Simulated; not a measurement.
# Sn2Nb6, PBE +U with spin-orbit coupling: a self-consistent calculation at fixed positions

Program: an electronic-structure code (development build), plane waves with its own PAW datasets. The cell matches entry 1523423 of the Crystallography Open Database, at 1.034 times its volume per atom.

## Input

Lengths are in Å, energies in eV and positions fractional. Keys for the starting density, mixing and convergence are left out.

```yaml
crystal:
  lattice:
    - [5.348805, 0.0, 0.0]
    - [0.0, 5.348805, 0.0]
    - [0.0, 0.0, 5.348805]
  atoms:
    - { symbol: Sn, position: [0.0, 0.0, 0.0] }
    - { symbol: Sn, position: [0.5, 0.5, 0.5] }
    - { symbol: Nb, position: [0.25, 0.0, 0.5], spin: 1, spin_axis: [0.0, 0.0, 1.0] }
    - { symbol: Nb, position: [0.5, 0.75, 0.0], spin: 1, spin_axis: [0.0, 0.0, 1.0] }
    - { symbol: Nb, position: [0.75, 0.0, 0.5], spin: 1, spin_axis: [0.0, 0.0, 1.0] }
    - { symbol: Nb, position: [0.5, 0.25, 0.0], spin: 1, spin_axis: [0.0, 0.0, 1.0] }
    - { symbol: Nb, position: [0.0, 0.5, 0.75], spin: 1, spin_axis: [0.0, 0.0, 1.0] }
    - { symbol: Nb, position: [0.0, 0.5, 0.25], spin: 1, spin_axis: [0.0, 0.0, 1.0] }
kpoints:
  mp_grid: { grid: [4, 4, 4], shift: [0.5, 0.5, 0.5] }
magnetization:
  noncollinear: true
  spin_orbit: true
scf:
  occupations: { method: gaussian, width: 0.2331 }
hamiltonian:
  pseudopotentials: { kind: paw_fr }
  xc: pbe
  hubbard:
    sites: [{ species: Nb, l: d, u_eff: 0.66 }]
    projectors: all-electron-ortho-atomic
basis:
  ecutwfc: 420
```

## Result

- Free energy: -39369.1526 eV per cell, -4921.1441 eV per atom (its zero depends on the PAW datasets)
- Energy extrapolated to zero smearing: -39369.0048 eV per cell
- Valence electrons: 106
- k-points at the start of the run: 6
- Spin: spinor wavefunctions, with every site's spin moment under 0.01 μB

Electrons near each atom are the smooth valence density's integral over a sphere (radii in Å: Sn 1.40, Nb 1.40). The spheres may overlap, only waves up to 11 Å⁻¹ are summed, and the values aren't ionic charges.

| Atom | Electrons |
|---|---|
| Sn 1 | 12.54 |
| Sn 2 | 12.54 |
| Nb 3 | 11.38 |
| Nb 4 | 11.38 |
| Nb 5 | 11.38 |
| Nb 6 | 11.38 |
| Nb 7 | 11.38 |
| Nb 8 | 11.38 |

Eigenvalues of the Hubbard occupation matrices (spin and orbital together):

- Nb 3 4d: 0.37 0.37 0.40 0.40 0.41 0.41 0.50 0.50 0.51 0.51
- Nb 4 4d: 0.37 0.37 0.40 0.40 0.41 0.41 0.50 0.50 0.51 0.51
- Nb 5 4d: 0.37 0.37 0.40 0.40 0.41 0.41 0.50 0.50 0.51 0.51
- Nb 6 4d: 0.37 0.37 0.40 0.40 0.41 0.41 0.50 0.50 0.51 0.51
- Nb 7 4d: 0.37 0.37 0.40 0.40 0.41 0.41 0.50 0.50 0.51 0.51
- Nb 8 4d: 0.37 0.37 0.40 0.40 0.41 0.41 0.50 0.50 0.51 0.51

Long-wave Fourier components of the smooth valence density, as its integral over the cell times exp(-iG·r), in electrons:

| h k l | d, Å | Re | Im |
|---|---|---|---|
| 0 1 1 | 3.782 | 2.47 | 0.00 |
| 0 1 -1 | 3.782 | 2.47 | 0.00 |
| 1 0 1 | 3.782 | 2.47 | 0.00 |
| 1 0 -1 | 3.782 | 2.47 | 0.00 |
| 1 1 0 | 3.782 | 2.47 | 0.00 |
| 1 -1 0 | 3.782 | 2.47 | 0.00 |
| 0 0 2 | 2.674 | 26.5 | 0.00 |
| 0 2 0 | 2.674 | 26.5 | 0.00 |
| 2 0 0 | 2.674 | 26.5 | 0.00 |
| 0 1 2 | 2.392 | 20.0 | 0.00 |
| 0 1 -2 | 2.392 | 20.0 | 0.00 |
| 0 2 1 | 2.392 | -20.0 | 0.00 |
| 0 2 -1 | 2.392 | -20.0 | 0.00 |
| 1 0 2 | 2.392 | -20.0 | 0.00 |

This state isn't known to be the ground state.
